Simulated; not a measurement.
# HfK4F12, PBEsol: a self-consistent calculation at fixed positions

Program: an electronic-structure code (development build), plane waves with its own PAW datasets. The cell is a crystal's, with a point defect. It was generated, and needn't be a real material.

## Input

Lengths are in Å, energies in eV and positions fractional. Keys for the starting density, mixing and convergence are left out.

```yaml
crystal:
  lattice:
    - [3.067224, 5.311784, 0.000737]
    - [-3.065441, 5.310755, -0.000144]
    - [0.001378, 0.000536, 9.599968]
  atoms:
    - { symbol: Hf, position: [0.034533, 0.982281, 0.518066] }
    - { symbol: K, position: [0.323538, 0.321974, 0.345066] }
    - { symbol: K, position: [0.379562, 0.314811, 0.845513] }
    - { symbol: K, position: [0.681444, 0.651182, 0.143811] }
    - { symbol: K, position: [0.678076, 0.635297, 0.656612] }
    - { symbol: F, position: [0.097771, 0.733143, 0.093561] }
    - { symbol: F, position: [0.195885, 0.642875, 0.596765] }
    - { symbol: F, position: [0.12612, 0.245167, 0.08352] }
    - { symbol: F, position: [0.191339, 0.138874, 0.584611] }
    - { symbol: F, position: [0.70956, 0.152366, 0.124277] }
    - { symbol: F, position: [0.695717, 0.14689, 0.639063] }
    - { symbol: F, position: [0.868482, 0.312398, 0.360501] }
    - { symbol: F, position: [0.837814, 0.284561, 0.895054] }
    - { symbol: F, position: [0.302263, 0.841327, 0.408967] }
    - { symbol: F, position: [0.30681, 0.819996, 0.907765] }
    - { symbol: F, position: [0.83592, 0.851665, 0.412549] }
    - { symbol: F, position: [0.829536, 0.83222, 0.907843] }
kpoints:
  mp_grid: { grid: [4, 4, 2], shift: [0.0, 0.0, 0.5] }
magnetization:
  spin_polarized: false
scf:
  occupations: { method: methfessel_paxton, width: 0.0579 }
  lower_state_search: "off"
hamiltonian:
  pseudopotentials: { kind: paw }
  xc: pbesol
basis:
  ecutwfc: 420
```

## Result

- Free energy: -31269.0448 eV per cell, -1839.3556 eV per atom (its zero depends on the PAW datasets)
- Energy extrapolated to zero smearing: -31269.0383 eV per cell
- Valence electrons: 146
- k-points at the start of the run: 16
- Spin: not polarised

Electrons near each atom are the smooth valence density's integral over a sphere (radii in Å: Hf 1.40, K 1.40, F 0.96). The spheres may overlap, only waves up to 11 Å⁻¹ are summed, and the values aren't ionic charges.

| Atom | Electrons |
|---|---|
| Hf 1 | 25.29 |
| K 2 | 7.78 |
| K 3 | 7.80 |
| K 4 | 7.79 |
| K 5 | 7.78 |
| F 6 | 6.36 |
| F 7 | 6.74 |
| F 8 | 6.43 |
| F 9 | 6.86 |
| F 10 | 6.40 |
| F 11 | 6.67 |
| F 12 | 6.62 |
| F 13 | 6.41 |
| F 14 | 6.87 |
| F 15 | 6.42 |
| F 16 | 6.71 |
| F 17 | 6.41 |

Long-wave Fourier components of the smooth valence density, as its integral over the cell times exp(-iG·r), in electrons:

| h k l | d, Å | Re | Im |
|---|---|---|---|
| 0 0 1 | 9.600 | -22.3 | 2.84 |
| 1 0 0 | 5.312 | 27.8 | -1.78 |
| 1 1 0 | 5.311 | 25.9 | -0.12 |
| 0 1 0 | 5.310 | 24.1 | -0.01 |
| 0 0 2 | 4.800 | 32.8 | -4.89 |
| 1 0 1 | 4.648 | -16.5 | 6.44 |
| 1 1 1 | 4.648 | -21.9 | 9.11 |
| 1 0 -1 | 4.647 | -18.8 | 14.9 |
| 1 1 -1 | 4.647 | -17.5 | -1.93 |
| 0 1 -1 | 4.647 | -20.9 | -5.83 |
| 0 1 1 | 4.646 | -23.3 | -0.18 |
| 1 0 2 | 3.562 | 32.5 | -18.0 |
| 1 1 2 | 3.561 | 20.5 | -5.61 |
| 0 1 -2 | 3.561 | 24.9 | 11.4 |

This state isn't known to be the ground state.
